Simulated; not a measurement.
# C4O4, revPBE: a self-consistent calculation at fixed positions

Program: an electronic-structure code (development build), plane waves with its own PAW datasets. The cell is strained, with displaced atoms. It was generated, and needn't be a real material.

## Input

Lengths are in Å, energies in eV and positions fractional. Keys for the starting density, mixing and convergence are left out.

```yaml
crystal:
  lattice:
    - [5.48476066, 0.15701887, -0.03915527]
    - [0.15701887, 5.52647402, -0.01461229]
    - [-0.03915527, -0.01461229, 5.45425308]
  atoms:
    - { symbol: C, position: [0.95622346, 0.95883561, 0.95883747] }
    - { symbol: C, position: [0.53957692, 0.03698337, 0.46059595] }
    - { symbol: C, position: [0.45638432, 0.54194992, 0.04375928] }
    - { symbol: C, position: [0.03944175, 0.45317735, 0.54310762] }
    - { symbol: O, position: [0.0641123, 0.06806938, 0.06009746] }
    - { symbol: O, position: [0.43306045, 0.93644627, 0.57322698] }
    - { symbol: O, position: [0.56577282, 0.43140693, 0.93591769] }
    - { symbol: O, position: [0.93164029, 0.57122458, 0.4282928] }
kpoints:
  mp_grid: { grid: [4, 3, 4], shift: [0.5, 0.0, 0.5] }
magnetization:
  spin_polarized: false
scf:
  occupations: { method: gaussian, width: 0.2711 }
  lower_state_search: "off"
hamiltonian:
  pseudopotentials: { kind: paw }
  xc: revpbe
basis:
  ecutwfc: 420
```

## Result

- Free energy: -3273.3437 eV per cell, -409.1680 eV per atom (its zero depends on the PAW datasets)
- Energy extrapolated to zero smearing: -3273.3437 eV per cell
- Valence electrons: 40
- k-points at the start of the run: 24
- Spin: not polarised

Electrons near each atom are the smooth valence density's integral over a sphere (radii in Å: C 1.06, O 0.95). The spheres may overlap, only waves up to 11 Å⁻¹ are summed, and the values aren't ionic charges.

| Atom | Electrons |
|---|---|
| C 1 | 5.41 |
| C 2 | 5.31 |
| C 3 | 5.42 |
| C 4 | 5.19 |
| O 5 | 6.23 |
| O 6 | 6.20 |
| O 7 | 6.24 |
| O 8 | 6.16 |

Long-wave Fourier components of the smooth valence density, as its integral over the cell times exp(-iG·r), in electrons:

| h k l | d, Å | Re | Im |
|---|---|---|---|
| 0 1 0 | 5.520 | 0.20 | -0.06 |
| 1 0 0 | 5.478 | 0.00 | 0.10 |
| 0 0 1 | 5.454 | 0.30 | 0.19 |
| 1 1 0 | 4.004 | -0.11 | -4.32 |
| 1 0 -1 | 3.892 | -0.15 | 4.40 |
| 0 1 -1 | 3.889 | -0.30 | -5.07 |
| 0 1 1 | 3.870 | 0.14 | -3.88 |
| 1 0 1 | 3.838 | 0.34 | -4.43 |
| 1 -1 0 | 3.782 | 0.14 | -4.31 |
| 1 1 -1 | 3.249 | 22.2 | -0.77 |
| 1 1 1 | 3.207 | 22.5 | 0.96 |
| 1 -1 -1 | 3.117 | 21.6 | 1.18 |
| 1 -1 1 | 3.098 | 21.3 | -0.77 |
| 0 2 0 | 2.760 | 17.5 | -0.05 |

This state isn't known to be the ground state.
